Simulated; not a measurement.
# RuBe3N, r2SCAN: a self-consistent calculation at fixed positions

Program: an electronic-structure code (development build), plane waves with its own PAW datasets. The cell is a known structure type with other elements put in, at an estimated volume. It was generated, and needn't be a real material.

## Input

Lengths are in Å, energies in eV and positions fractional. Keys for the starting density, mixing and convergence are left out.

```yaml
crystal:
  lattice:
    - [3.57963998, 0.0, 0.0]
    - [0.0, 3.57963998, 0.0]
    - [0.0, 0.0, 3.57963998]
  atoms:
    - { symbol: Ru, position: [0.0, 0.0, 0.0] }
    - { symbol: Be, position: [0.0, 0.5, 0.5] }
    - { symbol: Be, position: [0.5, 0.0, 0.5] }
    - { symbol: Be, position: [0.5, 0.5, 0.0] }
    - { symbol: "N", position: [0.5, 0.5, 0.5] }
kpoints:
  mp_grid: { grid: [5, 5, 5], shift: [0.5, 0.5, 0.5] }
magnetization:
  spin_polarized: false
scf:
  occupations: { method: fermi_dirac }
  lower_state_search: "off"
hamiltonian:
  pseudopotentials: { kind: paw }
  xc: r2scan
basis:
  ecutwfc: 500
```

## Result

- Free energy: -6555.5216 eV per cell, -1311.1043 eV per atom (its zero depends on the PAW datasets)
- Energy extrapolated to zero smearing: -6555.4982 eV per cell
- Valence electrons: 27
- k-points at the start of the run: 10
- Spin: not polarised

Electrons near each atom are the smooth valence density's integral over a sphere (radii in Å: Ru 1.40, Be 1.31, N 1.02). The spheres may overlap, only waves up to 11 Å⁻¹ are summed, and the values aren't ionic charges.

| Atom | Electrons |
|---|---|
| Ru 1 | 15.26 |
| Be 2 | 2.65 |
| Be 3 | 2.65 |
| Be 4 | 2.65 |
| N 5 | 5.10 |

Long-wave Fourier components of the smooth valence density, as its integral over the cell times exp(-iG·r), in electrons:

| h k l | d, Å | Re | Im |
|---|---|---|---|
| 0 0 1 | 3.580 | 6.53 | 0.00 |
| 0 1 0 | 3.580 | 6.53 | 0.00 |
| 1 0 0 | 3.580 | 6.53 | 0.00 |
| 0 1 1 | 2.531 | 10.8 | 0.00 |
| 0 1 -1 | 2.531 | 10.8 | 0.00 |
| 1 0 1 | 2.531 | 10.8 | 0.00 |
| 1 0 -1 | 2.531 | 10.8 | 0.00 |
| 1 1 0 | 2.531 | 10.8 | 0.00 |
| 1 -1 0 | 2.531 | 10.8 | 0.00 |
| 1 1 1 | 2.067 | 4.04 | 0.00 |
| 1 1 -1 | 2.067 | 4.04 | 0.00 |
| 1 -1 1 | 2.067 | 4.04 | 0.00 |
| 1 -1 -1 | 2.067 | 4.04 | 0.00 |
| 0 0 2 | 1.790 | 6.30 | 0.00 |

This state isn't known to be the ground state.
